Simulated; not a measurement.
# Ho2Os4, PBE: a self-consistent calculation at fixed positions

Program: an electronic-structure code (development build), plane waves with its own PAW datasets. The cell is a known structure type with other elements put in, at an estimated volume. It was generated, and needn't be a real material.

## Input

Lengths are in Å, energies in eV and positions fractional. Keys for the starting density, mixing and convergence are left out.

```yaml
crystal:
  lattice:
    - [0.0, 3.851357, 3.851357]
    - [3.851357, 0.0, 3.851357]
    - [3.851357, 3.851357, 0.0]
  atoms:
    - { symbol: Ho, position: [0.0, 0.0, 0.0], spin: 4, spin_axis: [0.70711, 0.70711, 0.0] }
    - { symbol: Ho, position: [0.25, 0.25, 0.25], spin: -4, spin_axis: [0.70711, 0.70711, 0.0] }
    - { symbol: Os, position: [0.625, 0.625, 0.625], spin: 2, spin_axis: [0.70711, 0.70711, 0.0] }
    - { symbol: Os, position: [0.125, 0.625, 0.625], spin: -2, spin_axis: [0.70711, 0.70711, 0.0] }
    - { symbol: Os, position: [0.625, 0.625, 0.125], spin: 2, spin_axis: [0.70711, 0.70711, 0.0] }
    - { symbol: Os, position: [0.625, 0.125, 0.625], spin: -2, spin_axis: [0.70711, 0.70711, 0.0] }
kpoints:
  mp_grid: { grid: [4, 4, 4], shift: [0.0, 0.0, 0.0] }
magnetization:
  noncollinear: true
  spin_orbit: false
scf:
  occupations: { method: methfessel_paxton, width: 0.0202 }
hamiltonian:
  pseudopotentials: { kind: paw }
  xc: pbe
basis:
  ecutwfc: 420
```

## Result

- Free energy: -68177.5880 eV per cell, -11362.9313 eV per atom (its zero depends on the PAW datasets)
- Energy extrapolated to zero smearing: -68177.5879 eV per cell
- Valence electrons: 106
- k-points at the start of the run: 64 (the crystal's symmetry wasn't imposed)
- Spin: spinor wavefunctions
- Total spin moment of the cell: about (5.0, 5.0, 0.0) μB

Electrons near each atom are the smooth valence density's integral over a sphere (radii in Å: Ho 1.40, Os 1.40). The spheres may overlap, only waves up to 11 Å⁻¹ are summed, and the values aren't ionic charges. The spin moments are the program's own, under a smooth weight round each atom that overlaps its neighbours', so an atom can show some of a neighbour's spin and they needn't add up to the total.

| Atom | Electrons | Spin moment (x, y, z), μB |
|---|---|---|
| Ho 1 | 18.90 | 2.58, 2.58, 0.00 |
| Ho 2 | 18.90 | 2.58, 2.58, 0.00 |
| Os 3 | 14.82 | -0.09, -0.09, 0.00 |
| Os 4 | 14.82 | -0.09, -0.09, 0.00 |
| Os 5 | 14.82 | -0.08, -0.08, 0.00 |
| Os 6 | 14.82 | -0.08, -0.08, 0.00 |

Long-wave Fourier components of the smooth valence density, as the integral over the cell of the density times exp(-iG·r), in electrons:

| h k l | d, Å | Re | Im |
|---|---|---|---|
| 0 0 1 | 4.447 | -0.56 | 0.56 |
| 0 1 0 | 4.447 | -0.56 | 0.56 |
| 1 0 0 | 4.447 | -0.55 | 0.56 |
| 1 1 1 | 4.447 | -0.56 | -0.55 |
| 0 1 -1 | 2.723 | 24.9 | 0.00 |
| 1 0 -1 | 2.723 | 24.9 | 0.00 |
| 1 1 2 | 2.723 | 24.9 | 0.00 |
| 1 2 1 | 2.723 | 24.9 | 0.00 |
| 1 -1 0 | 2.723 | 24.9 | 0.00 |
| 2 1 1 | 2.723 | 24.9 | 0.00 |
| 0 1 2 | 2.322 | 20.2 | 20.2 |
| 0 2 1 | 2.322 | 20.2 | 20.2 |
| 1 0 2 | 2.322 | 20.2 | 20.2 |
| 1 1 -1 | 2.322 | 20.2 | -20.2 |

This state isn't known to be the ground state. An open f shell has many self-consistent states, and a run often ends in a higher one.
